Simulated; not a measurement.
# LuU4S5O4, PBE: a self-consistent calculation at fixed positions

Program: an electronic-structure code (development build), plane waves with its own PAW datasets. The cell matches entry 9007794 of the Crystallography Open Database, at 1.040 times its volume per atom.

## Input

Lengths are in Å, energies in eV and positions fractional. Keys for the starting density, mixing and convergence are left out.

```yaml
crystal:
  lattice:
    - [0.0, 3.851323, 0.0]
    - [3.851323, 0.0, 0.0]
    - [1.925661, 1.925661, -17.32457]
  atoms:
    - { symbol: Lu, position: [0.5, 0.5, 0.0] }
    - { symbol: U, position: [0.11378, 0.11378, 0.77244] }
    - { symbol: U, position: [0.88622, 0.88622, 0.22756] }
    - { symbol: U, position: [0.30807, 0.30807, 0.38386] }
    - { symbol: U, position: [0.69193, 0.69193, 0.61614] }
    - { symbol: S, position: [0.0, 0.0, 0.0] }
    - { symbol: S, position: [0.2229, 0.2229, 0.5542] }
    - { symbol: S, position: [0.7771, 0.7771, 0.4458] }
    - { symbol: S, position: [0.4232, 0.4232, 0.1536] }
    - { symbol: S, position: [0.5768, 0.5768, 0.8464] }
    - { symbol: O, position: [0.6515, 0.1515, 0.697] }
    - { symbol: O, position: [0.1515, 0.6515, 0.697] }
    - { symbol: O, position: [0.3485, 0.8485, 0.303] }
    - { symbol: O, position: [0.8485, 0.3485, 0.303] }
kpoints:
  mp_grid: { grid: [5, 5, 1], shift: [0.0, 0.0, 0.0] }
magnetization:
  spin_polarized: false
scf:
  occupations: { method: fermi_dirac }
  lower_state_search: "off"
hamiltonian:
  pseudopotentials: { kind: paw }
  xc: pbe
basis:
  ecutwfc: 420
```

## Result

- Free energy: -77896.3288 eV per cell, -5564.0235 eV per atom (its zero depends on the PAW datasets)
- Energy extrapolated to zero smearing: -77895.6781 eV per cell
- Valence electrons: 135
- k-points at the start of the run: 9
- Spin: not polarised

Electrons near each atom are the smooth valence density's integral over a sphere (radii in Å: Lu 1.40, U 1.40, S 1.32, O 0.95). The spheres may overlap, only waves up to 11 Å⁻¹ are summed, and the values aren't ionic charges.

| Atom | Electrons |
|---|---|
| Lu 1 | 22.84 |
| U 2 | 10.88 |
| U 3 | 10.88 |
| U 4 | 10.84 |
| U 5 | 10.84 |
| S 6 | 5.40 |
| S 7 | 5.39 |
| S 8 | 5.39 |
| S 9 | 5.39 |
| S 10 | 5.39 |
| O 11 | 5.73 |
| O 12 | 5.73 |
| O 13 | 5.73 |
| O 14 | 5.73 |

Long-wave Fourier components of the smooth valence density, as the integral over the cell of the density times exp(-iG·r), in electrons:

| h k l | d, Å | Re | Im |
|---|---|---|---|
| 0 0 1 | 17.325 | 1.93 | 0.00 |
| 0 0 2 | 8.662 | -5.40 | 0.00 |
| 0 0 3 | 5.775 | 34.6 | 0.00 |
| 0 0 4 | 4.331 | 22.6 | 0.00 |
| 0 1 0 | 3.828 | -14.9 | 0.00 |
| 0 1 1 | 3.828 | -14.9 | 0.00 |
| 1 0 0 | 3.828 | -14.9 | 0.00 |
| 1 0 1 | 3.828 | -14.9 | 0.00 |
| 0 1 -1 | 3.654 | -14.8 | 0.00 |
| 1 0 -1 | 3.654 | -14.8 | 0.00 |
| 0 1 2 | 3.654 | -14.8 | 0.00 |
| 1 0 2 | 3.654 | -14.8 | 0.00 |
| 0 0 5 | 3.465 | 24.8 | 0.00 |
| 0 1 3 | 3.366 | -29.8 | 0.00 |

This state isn't known to be the ground state.
